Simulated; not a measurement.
# Sr4, ωPBEh: a self-consistent calculation at fixed positions

Program: an electronic-structure code (development build), plane waves with its own PAW datasets. The cell is strained, with displaced atoms. It was generated, and needn't be a real material.

## Input

Lengths are in Å, energies in eV and positions fractional. Keys for the starting density, mixing and convergence are left out.

```yaml
crystal:
  lattice:
    - [6.363648, 3.698322, 0.036895]
    - [-2.129889, 3.713344, 0.042631]
    - [4.242045, 0.070847, 7.006234]
  atoms:
    - { symbol: Sr, position: [0.06648, 0.622599, 0.233962] }
    - { symbol: Sr, position: [0.533459, 0.110125, 0.243911] }
    - { symbol: Sr, position: [0.453615, 0.86264, 0.756477] }
    - { symbol: Sr, position: [0.990549, 0.361329, 0.727911] }
kpoints:
  mp_grid: { grid: [2, 3, 2], shift: [0, 0, 0] }
magnetization:
  spin_polarized: false
scf:
  occupations: { method: fermi_dirac, width: 0.1275 }
hamiltonian:
  pseudopotentials: { kind: paw }
  xc: wpbeh
basis:
  ecutwfc: 420
```

## Result

The hybrid ran on the mesh above. Its free energy and density were then corrected to a 3×5×3 mesh, by adding the change that a PBE run showed between the two meshes.

- Free energy: -14183.3575 eV per cell, -3545.8394 eV per atom (its zero depends on the PAW datasets)
- Valence electrons: 40
- k-points at the start of the run: 8
- Spin: not polarised

Electrons near each atom are the smooth valence density's integral over a sphere (radii in Å: Sr 1.40). The spheres may overlap, only waves up to 11 Å⁻¹ are summed, and the values aren't ionic charges.

| Atom | Electrons |
|---|---|
| Sr 1 | 7.94 |
| Sr 2 | 7.94 |
| Sr 3 | 7.94 |
| Sr 4 | 7.94 |

Long-wave Fourier components of the smooth valence density, as its integral over the cell times exp(-iG·r), in electrons:

| h k l | d, Å | Re | Im |
|---|---|---|---|
| 0 0 1 | 7.008 | 0.35 | -0.04 |
| 1 0 1 | 6.543 | -0.73 | 0.38 |
| 1 0 0 | 6.490 | -0.19 | -3.46 |
| 0 1 0 | 4.117 | 0.36 | 0.31 |
| 0 1 -1 | 4.071 | 0.12 | 1.37 |
| 1 0 2 | 3.962 | 0.28 | -0.24 |
| 1 0 -1 | 3.927 | -0.91 | -0.87 |
| 1 1 0 | 3.709 | -11.1 | -0.03 |
| 1 -1 1 | 3.691 | -11.8 | 0.92 |
| 2 0 1 | 3.680 | -10.0 | 0.85 |
| 0 0 2 | 3.504 | -20.9 | -2.49 |
| 1 1 1 | 3.309 | 17.3 | 0.98 |
| 1 -1 0 | 3.282 | -16.9 | 2.30 |
| 2 0 2 | 3.272 | -17.8 | 0.32 |

This state isn't known to be the ground state.
